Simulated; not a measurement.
# Cd2Sb2Ta, PBE: a self-consistent calculation at fixed positions

Program: an electronic-structure code (development build), plane waves with its own PAW datasets. The cell is a known structure type with other elements put in, at an estimated volume. It was generated, and needn't be a real material.

## Input

Lengths are in Å, energies in eV and positions fractional. Keys for the starting density, mixing and convergence are left out.

```yaml
crystal:
  lattice:
    - [2.28065, 3.9502, 0.0]
    - [-2.28065, 3.9502, 0.0]
    - [0.0, 0.0, 7.453689]
  atoms:
    - { symbol: Cd, position: [0.3333, 0.3334, 0.6297] }
    - { symbol: Cd, position: [0.6667, 0.6666, 0.3703] }
    - { symbol: Sb, position: [0.3333, 0.3334, 0.2387] }
    - { symbol: Sb, position: [0.6667, 0.6666, 0.7613] }
    - { symbol: Ta, position: [0.0, 0.0, 0.0] }
kpoints:
  mp_grid: { grid: [5, 5, 3], shift: [0.0, 0.0, 0.5] }
magnetization:
  spin_polarized: false
scf:
  occupations: { method: gaussian, width: 0.0528 }
  lower_state_search: "off"
hamiltonian:
  pseudopotentials: { kind: paw }
  xc: pbe
basis:
  ecutwfc: 420
```

## Result

- Free energy: -39406.9273 eV per cell, -7881.3855 eV per atom (its zero depends on the PAW datasets)
- Energy extrapolated to zero smearing: -39406.9246 eV per cell
- Valence electrons: 83
- k-points at the start of the run: 24
- Spin: not polarised

Electrons near each atom are the smooth valence density's integral over a sphere (radii in Å: Cd 1.40, Sb 1.40, Ta 1.40). The spheres may overlap, only waves up to 11 Å⁻¹ are summed, and the values aren't ionic charges.

| Atom | Electrons |
|---|---|
| Cd 1 | 18.79 |
| Cd 2 | 18.79 |
| Sb 3 | 13.17 |
| Sb 4 | 13.17 |
| Ta 5 | 10.73 |

Long-wave Fourier components of the smooth valence density, as its integral over the cell times exp(-iG·r), in electrons:

| h k l | d, Å | Re | Im |
|---|---|---|---|
| 0 0 1 | 7.454 | -12.1 | 0.00 |
| 0 1 0 | 3.950 | -18.0 | 0.00 |
| 1 1 0 | 3.950 | -18.0 | 0.00 |
| 1 0 0 | 3.950 | -18.0 | 0.00 |
| 0 0 2 | 3.727 | -14.4 | 0.00 |
| 0 1 1 | 3.490 | 18.3 | 0.00 |
| 0 1 -1 | 3.490 | 15.6 | 0.00 |
| 1 1 1 | 3.490 | 15.6 | 0.00 |
| 1 1 -1 | 3.490 | 18.3 | 0.00 |
| 1 0 1 | 3.490 | 18.3 | 0.00 |
| 1 0 -1 | 3.490 | 15.6 | 0.00 |
| 0 1 2 | 2.711 | -9.15 | 0.00 |
| 0 1 -2 | 2.711 | 37.9 | 0.00 |
| 1 1 2 | 2.711 | 37.9 | 0.00 |

This state isn't known to be the ground state.
